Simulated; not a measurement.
# AgCl, r2SCAN: a self-consistent calculation at fixed positions

Program: an electronic-structure code (development build), plane waves with its own PAW datasets. The cell is a known structure type with other elements put in, at an estimated volume. It was generated, and needn't be a real material.

## Input

Lengths are in Å, energies in eV and positions fractional. Keys for the starting density, mixing and convergence are left out.

```yaml
crystal:
  lattice:
    - [0.0, 2.843147, 2.843147]
    - [2.843147, 0.0, 2.843147]
    - [2.843147, 2.843147, 0.0]
  atoms:
    - { symbol: Ag, position: [0.0, 0.0, 0.0] }
    - { symbol: Cl, position: [0.5, 0.5, 0.5] }
kpoints:
  mp_grid: { grid: [6, 6, 6], shift: [0.0, 0.0, 0.0] }
magnetization:
  spin_polarized: false
scf:
  occupations: { method: gaussian, width: 0.017 }
  lower_state_search: "off"
hamiltonian:
  pseudopotentials: { kind: paw }
  xc: r2scan
basis:
  ecutwfc: 500
```

## Result

- Free energy: -8688.7113 eV per cell, -4344.3557 eV per atom (its zero depends on the PAW datasets)
- Energy extrapolated to zero smearing: -8688.7113 eV per cell
- Valence electrons: 26
- k-points at the start of the run: 16
- Spin: not polarised

Electrons near each atom are the smooth valence density's integral over a sphere (radii in Å: Ag 1.40, Cl 1.28). The spheres may overlap, only waves up to 11 Å⁻¹ are summed, and the values aren't ionic charges.

| Atom | Electrons |
|---|---|
| Ag 1 | 17.81 |
| Cl 2 | 6.19 |

Long-wave Fourier components of the smooth valence density, as its integral over the cell times exp(-iG·r), in electrons:

| h k l | d, Å | Re | Im |
|---|---|---|---|
| 0 0 1 | 3.283 | 9.51 | 0.00 |
| 0 1 0 | 3.283 | 9.51 | 0.00 |
| 1 0 0 | 3.283 | 9.51 | 0.00 |
| 1 1 1 | 3.283 | 9.51 | 0.00 |
| 0 1 1 | 2.843 | 15.4 | 0.00 |
| 1 0 1 | 2.843 | 15.4 | 0.00 |
| 1 1 0 | 2.843 | 15.4 | 0.00 |
| 0 1 -1 | 2.010 | 9.95 | 0.00 |
| 1 0 -1 | 2.010 | 9.95 | 0.00 |
| 1 1 2 | 2.010 | 9.95 | 0.00 |
| 1 -1 0 | 2.010 | 9.95 | 0.00 |
| 1 2 1 | 2.010 | 9.95 | 0.00 |
| 2 1 1 | 2.010 | 9.95 | 0.00 |
| 0 1 2 | 1.714 | 6.03 | 0.00 |

This state isn't known to be the ground state.
